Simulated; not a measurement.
# Ca2Tl6, PBE: a self-consistent calculation at fixed positions

Program: an electronic-structure code (development build), plane waves with its own PAW datasets. The cell is strained, with displaced atoms. It was generated, and needn't be a real material.

## Input

Lengths are in Å, energies in eV and positions fractional. Keys for the starting density, mixing and convergence are left out.

```yaml
crystal:
  lattice:
    - [4.677949, -0.117265, -4.54105]
    - [-0.043894, 4.643882, 0.073371]
    - [4.715632, 0.029476, 4.578733]
  atoms:
    - { symbol: Ca, position: [0.002295, 0.030432, 0.919209] }
    - { symbol: Ca, position: [0.430366, 0.995693, 0.539985] }
    - { symbol: Tl, position: [0.235062, 0.469072, 0.769606] }
    - { symbol: Tl, position: [0.753012, 0.426231, 0.213482] }
    - { symbol: Tl, position: [0.958019, 0.971781, 0.475816] }
    - { symbol: Tl, position: [0.480034, 0.03936, 0.993592] }
    - { symbol: Tl, position: [0.251522, 0.537427, 0.237607] }
    - { symbol: Tl, position: [0.737861, 0.446995, 0.753034] }
kpoints:
  mp_grid: { grid: [3, 4, 3], shift: [0.5, 0.5, 0.0] }
magnetization:
  spin_polarized: false
scf:
  occupations: { method: fermi_dirac }
  lower_state_search: "off"
hamiltonian:
  pseudopotentials: { kind: paw }
  xc: pbe
basis:
  ecutwfc: 420
```

## Result

- Free energy: -72297.9953 eV per cell, -9037.2494 eV per atom (its zero depends on the PAW datasets)
- Energy extrapolated to zero smearing: -72297.9261 eV per cell
- Valence electrons: 98
- k-points at the start of the run: 18
- Spin: not polarised

Electrons near each atom are the smooth valence density's integral over a sphere (radii in Å: Ca 1.40, Tl 1.40). The spheres may overlap, only waves up to 11 Å⁻¹ are summed, and the values aren't ionic charges.

| Atom | Electrons |
|---|---|
| Ca 1 | 8.67 |
| Ca 2 | 8.54 |
| Tl 3 | 11.50 |
| Tl 4 | 11.36 |
| Tl 5 | 11.36 |
| Tl 6 | 11.44 |
| Tl 7 | 11.35 |
| Tl 8 | 11.42 |

Long-wave Fourier components of the smooth valence density, as its integral over the cell times exp(-iG·r), in electrons:

| h k l | d, Å | Re | Im |
|---|---|---|---|
| 0 0 1 | 6.570 | 4.30 | 5.33 |
| 1 0 0 | 6.513 | 0.84 | -2.24 |
| 1 0 1 | 4.696 | -4.81 | -0.06 |
| 0 1 0 | 4.641 | -3.12 | -9.03 |
| 1 0 -1 | 4.558 | -6.68 | -0.53 |
| 1 -1 0 | 3.846 | -6.26 | -2.88 |
| 0 1 1 | 3.808 | -0.68 | -2.58 |
| 0 1 -1 | 3.773 | -7.88 | -9.10 |
| 1 1 0 | 3.717 | 6.44 | 1.20 |
| 1 -1 1 | 3.333 | -4.05 | 3.78 |
| 1 -1 -1 | 3.305 | -5.95 | -4.35 |
| 0 0 2 | 3.285 | -6.05 | 2.70 |
| 1 1 1 | 3.270 | -1.17 | -4.93 |
| 2 0 0 | 3.257 | -6.33 | 7.91 |

This state isn't known to be the ground state.
